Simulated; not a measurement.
# Nd2Cu2Ga6, PBE: a self-consistent calculation at fixed positions

Program: an electronic-structure code (development build), plane waves with its own PAW datasets. The cell is strained, with displaced atoms. It was generated, and needn't be a real material.

## Input

Lengths are in Å, energies in eV and positions fractional. Keys for the starting density, mixing and convergence are left out.

```yaml
crystal:
  lattice:
    - [-1.951806, 2.057671, 5.035402]
    - [4.069321, 0.093824, 0.029002]
    - [0.187647, 8.313091, 0.04246]
  atoms:
    - { symbol: Nd, position: [0.247154, 0.126423, 0.959191] }
    - { symbol: Nd, position: [0.26808, 0.118013, 0.438665] }
    - { symbol: Cu, position: [0.012591, 0.556966, 0.236146] }
    - { symbol: Cu, position: [0.021502, 0.527482, 0.713312] }
    - { symbol: Ga, position: [0.787779, 0.398381, 0.556835] }
    - { symbol: Ga, position: [0.699716, 0.390171, 0.065395] }
    - { symbol: Ga, position: [0.787129, 0.887916, 0.274649] }
    - { symbol: Ga, position: [0.767551, 0.849203, 0.81064] }
    - { symbol: Ga, position: [0.497058, 0.821428, 0.576138] }
    - { symbol: Ga, position: [0.52245, 0.758556, 0.135481] }
kpoints:
  mp_grid: { grid: [4, 5, 3], shift: [0.0, 0.0, 0.5] }
magnetization:
  spin_polarized: false
scf:
  occupations: { method: fermi_dirac }
  lower_state_search: "off"
hamiltonian:
  pseudopotentials: { kind: paw }
  xc: pbe
basis:
  ecutwfc: 420
```

## Result

- Free energy: -50607.6829 eV per cell, -5060.7683 eV per atom (its zero depends on the PAW datasets)
- Energy extrapolated to zero smearing: -50607.0844 eV per cell
- Valence electrons: 144
- k-points at the start of the run: 31
- Spin: not polarised

Electrons near each atom are the smooth valence density's integral over a sphere (radii in Å: Nd 1.40, Cu 1.40, Ga 1.40). The spheres may overlap, only waves up to 11 Å⁻¹ are summed, and the values aren't ionic charges.

| Atom | Electrons |
|---|---|
| Nd 1 | 11.55 |
| Nd 2 | 11.71 |
| Cu 3 | 18.98 |
| Cu 4 | 19.00 |
| Ga 5 | 12.43 |
| Ga 6 | 12.60 |
| Ga 7 | 12.76 |
| Ga 8 | 12.31 |
| Ga 9 | 12.42 |
| Ga 10 | 12.88 |

Long-wave Fourier components of the smooth valence density, as its integral over the cell times exp(-iG·r), in electrons:

| h k l | d, Å | Re | Im |
|---|---|---|---|
| 0 0 1 | 7.653 | -2.47 | -6.79 |
| 1 0 1 | 5.249 | -2.30 | 7.37 |
| 1 0 0 | 5.039 | 13.8 | 20.6 |
| 1 0 2 | 3.853 | -24.9 | -3.12 |
| 0 0 2 | 3.827 | -14.5 | -22.5 |
| 0 1 0 | 3.789 | -15.9 | 18.4 |
| 1 -1 0 | 3.752 | -18.4 | -3.28 |
| 0 1 1 | 3.669 | 4.22 | -1.79 |
| 1 0 -1 | 3.613 | -5.60 | -0.66 |
| 1 -1 1 | 3.527 | 12.3 | -6.83 |
| 1 -1 -1 | 3.231 | 14.7 | 1.73 |
| 0 1 -1 | 3.175 | -3.71 | 1.09 |
| 0 1 2 | 2.974 | 23.2 | -3.63 |
| 1 -1 2 | 2.841 | 15.6 | 12.6 |

This state isn't known to be the ground state.
